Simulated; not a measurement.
# CNAsH4, r2SCAN50: a self-consistent calculation at fixed positions

Program: an electronic-structure code (development build), plane waves with its own PAW datasets. The system is an isolated atom, molecule or cluster in a periodic box.

## Input

Lengths are in Å, energies in eV and positions fractional. Keys for the starting density, mixing and convergence are left out.

```yaml
crystal:
  lattice:
    - [11.735278, 0.0, 0.0]
    - [0.0, 9.682594, 0.0]
    - [0.0, 0.0, 10.106753]
  atoms:
    - { symbol: C, position: [0.584391327, 0.513866103, 0.457563249] }
    - { symbol: "N", position: [0.542833449, 0.536031519, 0.570917516] }
    - { symbol: As, position: [0.39706328, 0.465765625, 0.615478531] }
    - { symbol: H, position: [0.668839233, 0.555462516, 0.434963782] }
    - { symbol: H, position: [0.542088829, 0.456998704, 0.384521469] }
    - { symbol: H, position: [0.331160767, 0.598634032, 0.596750697] }
    - { symbol: H, position: [0.369250283, 0.401365968, 0.485581987] }
kpoints:
  mp_grid: { grid: [1, 1, 1], shift: [0, 0, 0] }
magnetization:
  spin_polarized: false
scf:
  occupations: { method: fermi_dirac }
hamiltonian:
  pseudopotentials: { kind: paw }
  xc: r2scan50
basis:
  ecutwfc: 500
```

## Result

- Free energy: -5560.8488 eV per cell, -794.4070 eV per atom (its zero depends on the PAW datasets)
- Valence electrons: 28
- k-points at the start of the run: 1
- Spin: not polarised

Electrons near each atom are the smooth valence density's integral over a sphere (radii in Å: C 1.06, N 1.02, As 1.40, H 0.66). The spheres may overlap, only waves up to 11 Å⁻¹ are summed, and the values aren't ionic charges.

| Atom | Electrons |
|---|---|
| C 1 | 4.84 |
| N 2 | 5.28 |
| As 3 | 14.55 |
| H 4 | 0.88 |
| H 5 | 0.94 |
| H 6 | 0.71 |
| H 7 | 0.73 |

Long-wave Fourier components of the smooth valence density, as its integral over the cell times exp(-iG·r), in electrons:

| h k l | d, Å | Re | Im |
|---|---|---|---|
| 1 0 0 | 11.735 | -22.2 | -5.93 |
| 0 0 1 | 10.107 | -22.0 | 10.2 |
| 0 1 0 | 9.683 | -25.8 | -1.53 |
| 1 0 1 | 7.658 | 23.8 | -4.32 |
| 1 0 -1 | 7.658 | 11.2 | 11.8 |
| 1 1 0 | 7.469 | 18.1 | 6.52 |
| 1 -1 0 | 7.469 | 22.9 | 4.11 |
| 0 1 1 | 6.992 | 21.5 | -8.60 |
| 0 1 -1 | 6.992 | 19.1 | 10.3 |
| 1 1 1 | 6.006 | -21.1 | 2.57 |
| 1 1 -1 | 6.006 | -7.67 | -10.6 |
| 1 -1 1 | 6.006 | -23.1 | 5.77 |
| 1 -1 -1 | 6.006 | -13.2 | -11.1 |
| 2 0 0 | 5.868 | 8.98 | 7.83 |

This state isn't known to be the ground state.
